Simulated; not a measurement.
# Zn, PBE: a self-consistent calculation at fixed positions

Program: an electronic-structure code (development build), plane waves with its own PAW datasets. The cell is a known structure type with other elements put in, then strained and with its atoms displaced. It was generated, and needn't be a real material.

## Input

Lengths are in Å, energies in eV and positions fractional. Keys for the starting density, mixing and convergence are left out.

```yaml
crystal:
  lattice:
    - [-0.027761, 1.999863, 1.994548]
    - [1.988921, -0.018849, 1.985636]
    - [1.99846, 2.00049, -0.028387]
  atoms:
    - { symbol: Zn, position: [0.991231, 0.967408, 0.023063] }
kpoints:
  mp_grid: { grid: [8, 8, 8], shift: [0.0, 0.5, 0.5] }
magnetization:
  spin_polarized: false
scf:
  occupations: { method: fermi_dirac }
  lower_state_search: "off"
hamiltonian:
  pseudopotentials: { kind: paw }
  xc: pbe
basis:
  ecutwfc: 420
```

## Result

- Free energy: -3318.9912 eV per cell, -3318.9912 eV per atom (its zero depends on the PAW datasets)
- Energy extrapolated to zero smearing: -3318.9842 eV per cell
- Valence electrons: 12
- k-points at the start of the run: 256
- Spin: not polarised

Electrons near each atom are the smooth valence density's integral over a sphere (radii in Å: Zn 1.40). The spheres may overlap, only waves up to 11 Å⁻¹ are summed, and the values aren't ionic charges.

| Atom | Electrons |
|---|---|
| Zn 1 | 11.07 |

Long-wave Fourier components of the smooth valence density, as its integral over the cell times exp(-iG·r), in electrons:

| h k l | d, Å | Re | Im |
|---|---|---|---|
| 0 0 1 | 2.332 | 7.08 | -1.03 |
| 1 0 0 | 2.331 | 7.14 | 0.39 |
| 0 1 0 | 2.318 | 6.97 | 1.45 |
| 1 1 1 | 2.289 | 7.00 | 0.81 |
| 1 0 1 | 2.010 | 6.36 | -0.57 |
| 0 1 1 | 2.007 | 6.36 | 0.38 |
| 1 1 0 | 2.004 | 6.15 | 1.64 |
| 1 0 -1 | 1.432 | 4.52 | 0.92 |
| 1 -1 0 | 1.427 | 4.54 | -0.69 |
| 0 1 -1 | 1.426 | 4.31 | 1.57 |
| 1 1 2 | 1.414 | 4.54 | -0.14 |
| 2 1 1 | 1.412 | 4.47 | 0.77 |
| 1 2 1 | 1.405 | 4.29 | 1.42 |
| 1 -1 -1 | 1.219 | 3.72 | -0.02 |

This state isn't known to be the ground state.
